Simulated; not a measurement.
# Se4Cr2, PBE: a self-consistent calculation at fixed positions

Program: an electronic-structure code (development build), plane waves with its own PAW datasets. The cell matches entry 4342498 of the Crystallography Open Database, at 1.025 times its volume per atom.

## Input

Lengths are in Å, energies in eV and positions fractional. Keys for the starting density, mixing and convergence are left out.

```yaml
crystal:
  lattice:
    - [6.22212903, 0.0, 0.0]
    - [0.0, 3.63546581, 0.0]
    - [1.05205962, 0.0, -11.5200493]
  atoms:
    - { symbol: Se, position: [0.3142, 0.0, 0.124] }
    - { symbol: Se, position: [0.8142, 0.5, 0.124] }
    - { symbol: Se, position: [0.1858, 0.5, 0.876] }
    - { symbol: Se, position: [0.6858, 0.0, 0.876] }
    - { symbol: Cr, position: [0.0, 0.0, 0.0], spin: 3, spin_axis: [-0.80123, 0.00213, 0.59836] }
    - { symbol: Cr, position: [0.5, 0.5, 0.0], spin: 3, spin_axis: [-0.46195, 0.85558, 0.23363] }
kpoints:
  mp_grid: { grid: [3, 5, 2], shift: [0.5, 0.5, 0.0] }
magnetization:
  noncollinear: true
  spin_orbit: false
scf:
  occupations: { method: fermi_dirac }
hamiltonian:
  pseudopotentials: { kind: paw }
  xc: pbe
basis:
  ecutwfc: 420
```

## Result

- Free energy: -28634.3323 eV per cell, -4772.3887 eV per atom (its zero depends on the PAW datasets)
- Energy extrapolated to zero smearing: -28634.2505 eV per cell
- Valence electrons: 92
- k-points at the start of the run: 12
- Spin: spinor wavefunctions
- Total spin moment of the cell: about (-3.1, 2.1, 2.0) μB

Electrons near each atom are the smooth valence density's integral over a sphere (radii in Å: Se 1.40, Cr 1.40). The spheres may overlap, only waves up to 11 Å⁻¹ are summed, and the values aren't ionic charges. The spin moments are the program's own, under a smooth weight round each atom that overlaps its neighbours', so an atom can show some of a neighbour's spin and they needn't add up to the total.

| Atom | Electrons | Spin moment (x, y, z), μB |
|---|---|---|
| Se 1 | 14.96 | 0.11, -0.07, -0.07 |
| Se 2 | 14.96 | 0.11, -0.07, -0.07 |
| Se 3 | 14.96 | 0.11, -0.07, -0.07 |
| Se 4 | 14.96 | 0.11, -0.07, -0.07 |
| Cr 5 | 13.32 | -1.69, 1.15, 1.12 |
| Cr 6 | 13.32 | -1.69, 1.15, 1.11 |

Long-wave Fourier components of the smooth valence density, as the integral over the cell of the density times exp(-iG·r), in electrons:

| h k l | d, Å | Re | Im |
|---|---|---|---|
| 0 0 1 | 11.520 | 71.1 | 0.00 |
| 0 0 2 | 5.760 | 25.3 | 0.00 |
| 0 0 3 | 3.840 | -12.9 | 0.00 |
| 1 1 0 | 3.136 | 1.65 | 0.00 |
| 1 -1 0 | 3.136 | 1.65 | 0.00 |
| 2 0 0 | 3.098 | -11.7 | 0.00 |
| 2 0 1 | 3.062 | 19.6 | 0.00 |
| 1 1 1 | 3.062 | -21.9 | 0.00 |
| 1 -1 1 | 3.062 | -21.9 | 0.00 |
| 1 1 -1 | 2.991 | 34.5 | 0.00 |
| 1 -1 -1 | 2.991 | 34.5 | 0.00 |
| 2 0 -1 | 2.926 | -24.4 | 0.00 |
| 0 0 4 | 2.880 | -24.0 | 0.00 |
| 2 0 2 | 2.838 | 47.8 | 0.00 |

This state isn't known to be the ground state.
